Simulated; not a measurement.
# SnSe4In2Zn, r2SCAN: a self-consistent calculation at fixed positions

Program: an electronic-structure code (development build), plane waves with its own PAW datasets. The cell is a known structure type with other elements put in, at an estimated volume. It was generated, and needn't be a real material.

## Input

Lengths are in Å, energies in eV and positions fractional. Keys for the starting density, mixing and convergence are left out.

```yaml
crystal:
  lattice:
    - [0.0, 5.928438, 0.0]
    - [5.928438, 0.0, 0.0]
    - [2.964219, 2.964219, -5.908323]
  atoms:
    - { symbol: Sn, position: [0.5, 0.5, 0.0] }
    - { symbol: Se, position: [0.6301, 0.6301, 0.2572] }
    - { symbol: Se, position: [0.3699, 0.8873, 0.7428] }
    - { symbol: Se, position: [0.1127, 0.1127, 0.2572] }
    - { symbol: Se, position: [0.8873, 0.3699, 0.7428] }
    - { symbol: In, position: [0.75, 0.25, 0.5] }
    - { symbol: In, position: [0.25, 0.75, 0.5] }
    - { symbol: Zn, position: [0.0, 0.0, 0.0] }
kpoints:
  mp_grid: { grid: [4, 4, 3], shift: [0.5, 0.5, 0.0] }
magnetization:
  spin_polarized: false
scf:
  occupations: { method: fermi_dirac, width: 0.0696 }
  lower_state_search: "off"
hamiltonian:
  pseudopotentials: { kind: paw }
  xc: r2scan
basis:
  ecutwfc: 500
```

## Result

- Free energy: -42501.0741 eV per cell, -5312.6343 eV per atom (its zero depends on the PAW datasets)
- Energy extrapolated to zero smearing: -42501.0289 eV per cell
- Valence electrons: 116
- k-points at the start of the run: 16
- Spin: not polarised

Electrons near each atom are the smooth valence density's integral over a sphere (radii in Å: Sn 1.40, Se 1.40, In 1.40, Zn 1.40). The spheres may overlap, only waves up to 11 Å⁻¹ are summed, and the values aren't ionic charges.

| Atom | Electrons |
|---|---|
| Sn 1 | 12.37 |
| Se 2 | 15.26 |
| Se 3 | 15.26 |
| Se 4 | 15.26 |
| Se 5 | 15.26 |
| In 6 | 11.68 |
| In 7 | 11.68 |
| Zn 8 | 11.22 |

Long-wave Fourier components of the smooth valence density, as its integral over the cell times exp(-iG·r), in electrons:

| h k l | d, Å | Re | Im |
|---|---|---|---|
| 0 0 1 | 5.908 | -2.01 | 0.01 |
| 0 1 0 | 5.299 | 1.19 | 0.00 |
| 0 1 1 | 5.299 | 1.18 | 0.00 |
| 1 0 0 | 5.299 | 1.19 | 0.00 |
| 1 0 1 | 5.299 | 1.18 | 0.00 |
| 1 1 1 | 4.192 | 1.16 | 0.00 |
| 1 -1 0 | 4.192 | 1.19 | 0.00 |
| 1 1 0 | 3.419 | 34.7 | -47.0 |
| 1 -1 1 | 3.419 | 34.7 | -47.0 |
| 1 -1 -1 | 3.419 | 34.7 | 47.0 |
| 1 1 2 | 3.419 | 34.7 | 47.0 |
| 0 1 2 | 3.281 | -1.91 | 0.00 |
| 0 1 -1 | 3.281 | -1.91 | 0.00 |
| 1 0 2 | 3.281 | -1.91 | 0.00 |

This state isn't known to be the ground state.
